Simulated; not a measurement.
# Cs2S4Ag6, a composed functional: a self-consistent calculation at fixed positions

Program: an electronic-structure code (development build), plane waves with its own PAW datasets. The cell is a slab in vacuum. It was generated, and needn't be a real material.

## Input

Lengths are in Å, energies in eV and positions fractional. Keys for the starting density, mixing and convergence are left out.

```yaml
crystal:
  lattice:
    - [9.215918, 0.0, 0.0]
    - [0.002208, 4.46272, 0.0]
    - [0.0, 0.0, 23.96560677]
  atoms:
    - { symbol: Cs, position: [0.99398, 0.02246, 0.40157069] }
    - { symbol: Cs, position: [0.275481, 0.52415, 0.54716472] }
    - { symbol: S, position: [0.393966, 0.066809, 0.43650525] }
    - { symbol: S, position: [0.876917, 0.488396, 0.50126406] }
    - { symbol: Ag, position: [0.431909, 0.547921, 0.35686735] }
    - { symbol: Ag, position: [0.867659, 0.035781, 0.55964183] }
    - { symbol: Ag, position: [0.660868, 0.539951, 0.43895996] }
    - { symbol: Ag, position: [0.61606, 0.969477, 0.51454205] }
    - { symbol: Ag, position: [0.62496, 0.995681, 0.35467493] }
    - { symbol: Ag, position: [0.668699, 0.529014, 0.61202364] }
    - { symbol: S, position: [0.119569, 0.005155, 0.64532507] }
    - { symbol: S, position: [0.544232, 0.018587, 0.61836865] }
kpoints:
  mp_grid: { grid: [2, 4, 1], shift: [0.5, 0.0, 0.0] }
magnetization:
  spin_polarized: false
scf:
  occupations: { method: fermi_dirac }
  lower_state_search: "off"
hamiltonian:
  pseudopotentials: { kind: paw }
  xc:
    exchange: { pbe: { weight: 1.0, kappa: 0.534, mu: 0.1521 } }
    correlation: pbesol
efield:
  axis: 3
  dipole_correction: true
basis:
  ecutwfc: 420
```

## Result

- Free energy: -60027.4697 eV per cell, -5002.2891 eV per atom (its zero depends on the PAW datasets)
- Energy extrapolated to zero smearing: -60027.2982 eV per cell
- Valence electrons: 156
- k-points at the start of the run: 4
- Spin: not polarised

Electrons near each atom are the smooth valence density's integral over a sphere (radii in Å: Cs 1.40, S 1.32, Ag 1.40). The spheres may overlap, only waves up to 11 Å⁻¹ are summed, and the values aren't ionic charges.

| Atom | Electrons |
|---|---|
| Cs 1 | 6.67 |
| Cs 2 | 6.67 |
| S 3 | 5.04 |
| S 4 | 5.20 |
| Ag 5 | 17.88 |
| Ag 6 | 17.96 |
| Ag 7 | 17.98 |
| Ag 8 | 18.01 |
| Ag 9 | 17.92 |
| Ag 10 | 17.93 |
| S 11 | 4.85 |
| S 12 | 5.13 |

Long-wave Fourier components of the smooth valence density, as its integral over the cell times exp(-iG·r), in electrons:

| h k l | d, Å | Re | Im |
|---|---|---|---|
| 0 0 1 | 23.966 | -126 | -11.9 |
| 0 0 2 | 11.983 | 57.4 | 10.4 |
| 1 0 0 | 9.216 | -44.3 | 52.6 |
| 1 0 1 | 8.602 | 29.0 | -25.3 |
| 1 0 -1 | 8.602 | 35.1 | -66.6 |
| 0 0 3 | 7.989 | 7.75 | 5.22 |
| 1 0 2 | 7.305 | 2.18 | 3.53 |
| 1 0 -2 | 7.305 | -11.5 | 55.1 |
| 1 0 3 | 6.036 | -27.3 | 3.34 |
| 1 0 -3 | 6.036 | -8.00 | -23.9 |
| 0 0 4 | 5.991 | -35.3 | -22.7 |
| 1 0 4 | 5.023 | 28.3 | -0.80 |
| 1 0 -4 | 5.023 | 11.3 | -6.18 |
| 0 0 5 | 4.793 | 23.3 | 27.5 |

This state isn't known to be the ground state.
